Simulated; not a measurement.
# EuRb2Ge2, PBE: a self-consistent calculation at fixed positions

Program: an electronic-structure code (development build), plane waves with its own PAW datasets. The cell is disordered. It was generated, and needn't be a real material.

## Input

Lengths are in Å, energies in eV and positions fractional. Keys for the starting density, mixing and convergence are left out.

```yaml
crystal:
  lattice:
    - [3.993353, -3.606214, -0.980668]
    - [1.112096, 5.304909, -0.54547]
    - [0.615588, -0.644668, 6.413866]
  atoms:
    - { symbol: Eu, position: [0.15451, 0.757159, 0.23036] }
    - { symbol: Rb, position: [0.19975, 0.377346, 0.605992] }
    - { symbol: Rb, position: [0.761546, 0.010082, 0.979558] }
    - { symbol: Ge, position: [0.662246, 0.327907, 0.382179] }
    - { symbol: Ge, position: [0.473376, 0.384617, 0.038666] }
kpoints:
  mp_grid: { grid: [4, 4, 3], shift: [0.0, 0.0, 0.5] }
magnetization:
  spin_polarized: false
scf:
  occupations: { method: fermi_dirac }
  lower_state_search: "off"
hamiltonian:
  pseudopotentials: { kind: paw }
  xc: pbe
basis:
  ecutwfc: 420
```

## Result

- Free energy: -23883.2282 eV per cell, -4776.6456 eV per atom (its zero depends on the PAW datasets)
- Energy extrapolated to zero smearing: -23882.7692 eV per cell
- Valence electrons: 63
- k-points at the start of the run: 26
- Spin: not polarised

Electrons near each atom are the smooth valence density's integral over a sphere (radii in Å: Eu 1.40, Rb 1.40, Ge 1.40). The spheres may overlap, only waves up to 11 Å⁻¹ are summed, and the values aren't ionic charges.

| Atom | Electrons |
|---|---|
| Eu 1 | 14.76 |
| Rb 2 | 7.55 |
| Rb 3 | 7.56 |
| Ge 4 | 12.96 |
| Ge 5 | 12.89 |

Long-wave Fourier components of the smooth valence density, as its integral over the cell times exp(-iG·r), in electrons:

| h k l | d, Å | Re | Im |
|---|---|---|---|
| 0 0 1 | 6.305 | 6.26 | -20.7 |
| 1 0 0 | 4.761 | -8.30 | -2.20 |
| 1 -1 0 | 4.672 | -3.46 | -12.6 |
| 0 1 0 | 4.672 | -12.2 | -10.3 |
| 0 1 -1 | 4.235 | -1.32 | 1.11 |
| 1 0 -1 | 4.098 | -5.40 | -1.47 |
| 1 -1 1 | 3.908 | -8.14 | 14.5 |
| 1 -1 -1 | 3.617 | 27.7 | -9.78 |
| 1 0 1 | 3.558 | -7.24 | 0.20 |
| 0 1 1 | 3.406 | 8.46 | 6.93 |
| 0 0 2 | 3.153 | 5.23 | -0.27 |
| 0 1 -2 | 2.936 | -9.05 | -19.1 |
| 1 0 -2 | 2.825 | 1.99 | 12.5 |
| 2 -1 0 | 2.732 | -7.73 | 6.22 |

This state isn't known to be the ground state.
